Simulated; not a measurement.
# Y3B8, a composed functional: a self-consistent calculation at fixed positions

Program: an electronic-structure code (development build), plane waves with its own PAW datasets. The cell is a crystal's, with a point defect. It was generated, and needn't be a real material.

## Input

Lengths are in Å, energies in eV and positions fractional. Keys for the starting density, mixing and convergence are left out.

```yaml
crystal:
  lattice:
    - [4.897329, 2.684162, -0.057669]
    - [-3.3986, 5.599924, 0.085101]
    - [-0.058411, 0.023549, 3.920476]
  atoms:
    - { symbol: "Y", position: [0.028791, 0.019764, 0.063518] }
    - { symbol: "Y", position: [0.003817, 0.452891, 0.972033] }
    - { symbol: "Y", position: [0.459102, 0.76581, 0.975945] }
    - { symbol: B, position: [0.191597, 0.23417, 0.479521] }
    - { symbol: B, position: [0.178857, 0.754058, 0.522702] }
    - { symbol: B, position: [0.628999, 0.996281, 0.454374] }
    - { symbol: B, position: [0.640076, 0.536553, 0.579229] }
    - { symbol: B, position: [0.3239, 0.487179, 0.501672] }
    - { symbol: B, position: [0.331252, 0.995245, 0.479841] }
    - { symbol: B, position: [0.76686, 0.215082, 0.502361] }
    - { symbol: B, position: [0.872291, 0.776785, 0.496513] }
kpoints:
  mp_grid: { grid: [3, 3, 5], shift: [0.0, 0.5, 0.5] }
magnetization:
  spin_polarized: false
scf:
  occupations: { method: fermi_dirac, width: 0.0177 }
  lower_state_search: "off"
hamiltonian:
  pseudopotentials: { kind: paw }
  xc: { exchange: r2scan, correlation: pbesol }
basis:
  ecutwfc: 500
```

## Result

- Free energy: -12857.0269 eV per cell, -1168.8206 eV per atom (its zero depends on the PAW datasets)
- Energy extrapolated to zero smearing: -12857.0256 eV per cell
- Valence electrons: 57
- k-points at the start of the run: 23
- Spin: not polarised

Electrons near each atom are the smooth valence density's integral over a sphere (radii in Å: Y 1.40, B 1.15). The spheres may overlap, only waves up to 11 Å⁻¹ are summed, and the values aren't ionic charges.

| Atom | Electrons |
|---|---|
| Y 1 | 9.23 |
| Y 2 | 8.98 |
| Y 3 | 9.14 |
| B 4 | 2.99 |
| B 5 | 3.24 |
| B 6 | 3.24 |
| B 7 | 2.73 |
| B 8 | 2.98 |
| B 9 | 3.37 |
| B 10 | 2.75 |
| B 11 | 2.88 |

Long-wave Fourier components of the smooth valence density, as its integral over the cell times exp(-iG·r), in electrons:

| h k l | d, Å | Re | Im |
|---|---|---|---|
| 0 1 0 | 6.543 | 2.66 | 5.78 |
| 1 0 0 | 5.579 | 6.95 | -4.95 |
| 1 -1 0 | 4.340 | -2.05 | 8.07 |
| 1 1 0 | 4.156 | 1.25 | -9.61 |
| 0 0 1 | 3.919 | 4.41 | -0.29 |
| 0 1 1 | 3.400 | -2.16 | -1.78 |
| 0 1 -1 | 3.326 | 0.78 | 7.82 |
| 0 2 0 | 3.271 | 4.78 | 2.27 |
| 1 0 -1 | 3.236 | 6.72 | 0.55 |
| 1 0 1 | 3.178 | 5.45 | -3.67 |
| 1 -1 -1 | 2.955 | -1.30 | 9.11 |
| 1 -2 0 | 2.877 | 7.78 | -0.75 |
| 1 -1 1 | 2.864 | -2.07 | 3.47 |
| 1 1 1 | 2.853 | 1.33 | -10.0 |

This state isn't known to be the ground state.
